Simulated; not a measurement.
# US2, a composed functional: a self-consistent calculation at fixed positions

Program: an electronic-structure code (development build), plane waves with its own PAW datasets. The cell is a known structure type with other elements put in, at an estimated volume. It was generated, and needn't be a real material.

## Input

Lengths are in Å, energies in eV and positions fractional. Keys for the starting density, mixing and convergence are left out.

```yaml
crystal:
  lattice:
    - [-2.395807, 2.395807, 2.939246]
    - [2.395807, -2.395807, 2.939246]
    - [2.395807, 2.395807, -2.939246]
  atoms:
    - { symbol: U, position: [0.0, 0.0, 0.0] }
    - { symbol: S, position: [0.75, 0.25, 0.5] }
    - { symbol: S, position: [0.25, 0.75, 0.5] }
kpoints:
  mp_grid: { grid: [3, 3, 3], shift: [0, 0, 0] }
magnetization:
  spin_polarized: false
scf:
  occupations: { method: fermi_dirac }
hamiltonian:
  pseudopotentials: { kind: paw }
  xc:
    exchange: hjs_pbesol
    correlation: pbesol
    exx: { coeff: 0.211, omega: 0.25 }
basis:
  ecutwfc: 420
```

## Result

The hybrid ran on the mesh above. Its free energy and density were then corrected to a 5×5×5 mesh, by adding the change that a PBEsol run showed between the two meshes.

- Free energy: -15727.8113 eV per cell, -5242.6038 eV per atom (its zero depends on the PAW datasets)
- Valence electrons: 26
- Spin: not polarised

Electrons near each atom are the smooth valence density's integral over a sphere (radii in Å: U 1.40, S 1.32). The spheres may overlap, only waves up to 11 Å⁻¹ are summed, and the values aren't ionic charges.

| Atom | Electrons |
|---|---|
| U 1 | 10.79 |
| S 2 | 5.47 |
| S 3 | 5.47 |

Long-wave Fourier components of the smooth valence density, as the integral over the cell of the density times exp(-iG·r), in electrons:

| h k l | d, Å | Re | Im |
|---|---|---|---|
| 0 1 0 | 3.714 | 7.30 | 0.00 |
| 0 1 -1 | 3.714 | 7.31 | 0.00 |
| 1 0 0 | 3.714 | 7.31 | 0.00 |
| 1 0 -1 | 3.714 | 7.30 | 0.00 |
| 0 0 1 | 3.388 | 0.03 | 0.00 |
| 1 -1 0 | 3.388 | 0.03 | 0.00 |
| 1 1 -1 | 2.939 | 0.14 | 0.00 |
| 1 -1 1 | 2.396 | 6.56 | 0.00 |
| 1 -1 -1 | 2.396 | 6.63 | 0.00 |
| 0 2 -1 | 2.220 | 5.43 | 0.00 |
| 1 1 0 | 2.220 | 5.43 | 0.00 |
| 1 1 -2 | 2.220 | 5.43 | 0.00 |
| 2 0 -1 | 2.220 | 5.43 | 0.00 |
| 0 1 1 | 2.013 | 2.07 | 0.00 |

A later search on this cell and these settings reached a state 87 meV per atom lower, so the state above isn't the ground state.
